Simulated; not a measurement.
# NaI2, r2SCAN: a self-consistent calculation at fixed positions

Program: an electronic-structure code (development build), plane waves with its own PAW datasets. The cell is a known structure type with other elements put in, then strained and with its atoms displaced. It was generated, and needn't be a real material.

## Input

Lengths are in Å, energies in eV and positions fractional. Keys for the starting density, mixing and convergence are left out.

```yaml
crystal:
  lattice:
    - [4.001224, -0.005342, 0.10665]
    - [-2.005238, 3.710765, -0.042994]
    - [0.177235, 0.019824, 7.189117]
  atoms:
    - { symbol: Na, position: [0.993065, 0.984934, 0.981585] }
    - { symbol: I, position: [0.312946, 0.648312, 0.257146] }
    - { symbol: I, position: [0.626717, 0.276263, 0.74739] }
kpoints:
  mp_grid: { grid: [5, 5, 3], shift: [0.5, 0.5, 0.0] }
magnetization:
  spin_polarized: false
scf:
  occupations: { method: fermi_dirac }
  lower_state_search: "off"
hamiltonian:
  pseudopotentials: { kind: paw }
  xc: r2scan
basis:
  ecutwfc: 500
```

## Result

- Free energy: -16546.5213 eV per cell, -5515.5071 eV per atom (its zero depends on the PAW datasets)
- Energy extrapolated to zero smearing: -16546.4472 eV per cell
- Valence electrons: 43
- k-points at the start of the run: 38
- Spin: not polarised

Electrons near each atom are the smooth valence density's integral over a sphere (radii in Å: Na 1.40, I 1.40). The spheres may overlap, only waves up to 11 Å⁻¹ are summed, and the values aren't ionic charges.

| Atom | Electrons |
|---|---|
| Na 1 | 8.36 |
| I 2 | 15.01 |
| I 3 | 15.07 |

Long-wave Fourier components of the smooth valence density, as its integral over the cell times exp(-iG·r), in electrons:

| h k l | d, Å | Re | Im |
|---|---|---|---|
| 0 0 1 | 7.182 | 7.29 | 0.99 |
| 0 1 0 | 3.708 | -1.86 | -1.53 |
| 0 0 2 | 3.591 | -16.2 | 2.30 |
| 1 -1 0 | 3.523 | -5.58 | 0.23 |
| 1 0 0 | 3.515 | -5.40 | -2.07 |
| 0 1 1 | 3.302 | 26.5 | 5.91 |
| 0 1 -1 | 3.287 | -12.2 | -5.06 |
| 1 0 1 | 3.218 | -10.5 | -1.98 |
| 1 -1 1 | 3.217 | 25.0 | -0.69 |
| 1 -1 -1 | 3.111 | -10.4 | -0.55 |
| 1 0 -1 | 3.099 | 23.9 | 3.08 |
| 0 1 2 | 2.587 | 11.7 | 3.25 |
| 1 0 2 | 2.574 | 16.3 | 3.35 |
| 0 1 -2 | 2.572 | 13.5 | 1.18 |

This state isn't known to be the ground state.
